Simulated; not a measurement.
# Nd2B4C4, r2SCAN +U: a self-consistent calculation at fixed positions

Program: an electronic-structure code (development build), plane waves with its own PAW datasets. The cell is a known structure type with other elements put in, at an estimated volume. It was generated, and needn't be a real material.

## Input

Lengths are in Å, energies in eV and positions fractional. Keys for the starting density, mixing and convergence are left out.

```yaml
crystal:
  lattice:
    - [5.524774, 0.0, 0.0]
    - [0.0, 5.524774, 0.0]
    - [0.0, 0.0, 3.657497]
  atoms:
    - { symbol: Nd, position: [0.0, 0.0, 0.0] }
    - { symbol: Nd, position: [0.5, 0.5, 0.0] }
    - { symbol: B, position: [0.3626, 0.8626, 0.5] }
    - { symbol: B, position: [0.1374, 0.3626, 0.5] }
    - { symbol: B, position: [0.6374, 0.1374, 0.5] }
    - { symbol: B, position: [0.8626, 0.6374, 0.5] }
    - { symbol: C, position: [0.162, 0.662, 0.5] }
    - { symbol: C, position: [0.338, 0.162, 0.5] }
    - { symbol: C, position: [0.838, 0.338, 0.5] }
    - { symbol: C, position: [0.662, 0.838, 0.5] }
kpoints:
  mp_grid: { grid: [3, 3, 5], shift: [0.5, 0.5, 0.0] }
magnetization:
  spin_polarized: false
scf:
  occupations: { method: fermi_dirac }
hamiltonian:
  pseudopotentials: { kind: paw }
  xc: r2scan
  hubbard:
    projectors: all-electron-ortho-atomic
    sites: [{ species: Nd, l: f, u_eff: 2.61 }]
basis:
  ecutwfc: 500
```

## Result

- Free energy: -16320.3630 eV per cell, -1632.0363 eV per atom (its zero depends on the PAW datasets)
- Energy extrapolated to zero smearing: -16320.2674 eV per cell
- Valence electrons: 56
- k-points at the start of the run: 23 (the crystal's symmetry wasn't imposed)
- Spin: not polarised

Electrons near each atom are the smooth valence density's integral over a sphere (radii in Å: Nd 1.40, B 1.15, C 1.06). The spheres may overlap, only waves up to 11 Å⁻¹ are summed, and the values aren't ionic charges.

| Atom | Electrons |
|---|---|
| Nd 1 | 11.60 |
| Nd 2 | 11.60 |
| B 3 | 3.55 |
| B 4 | 3.55 |
| B 5 | 3.55 |
| B 6 | 3.55 |
| C 7 | 4.19 |
| C 8 | 4.19 |
| C 9 | 4.19 |
| C 10 | 4.19 |

Eigenvalues of the Hubbard occupation matrices (for one spin):

- Nd 1 4f: 0.01 0.01 0.01 0.01 0.04 0.64 0.98
- Nd 2 4f: 0.01 0.01 0.01 0.01 0.04 0.64 0.98

Long-wave Fourier components of the smooth valence density, as its integral over the cell times exp(-iG·r), in electrons:

| h k l | d, Å | Re | Im |
|---|---|---|---|
| 1 1 0 | 3.907 | 10.8 | 0.00 |
| 1 -1 0 | 3.907 | 10.8 | 0.00 |
| 0 0 1 | 3.658 | -2.12 | 0.00 |
| 0 2 0 | 2.762 | 6.79 | 0.00 |
| 2 0 0 | 2.762 | 6.78 | 0.00 |
| 1 1 1 | 2.670 | 15.4 | 0.00 |
| 1 1 -1 | 2.670 | 15.3 | 0.00 |
| 1 -1 1 | 2.670 | 15.4 | 0.00 |
| 1 -1 -1 | 2.670 | 15.3 | 0.00 |
| 1 2 0 | 2.471 | -2.98 | 0.00 |
| 1 -2 0 | 2.471 | 2.98 | 0.00 |
| 2 1 0 | 2.471 | 2.98 | 0.00 |
| 2 -1 0 | 2.471 | -2.98 | 0.00 |
| 0 2 1 | 2.204 | 11.3 | 0.00 |

This state isn't known to be the ground state.
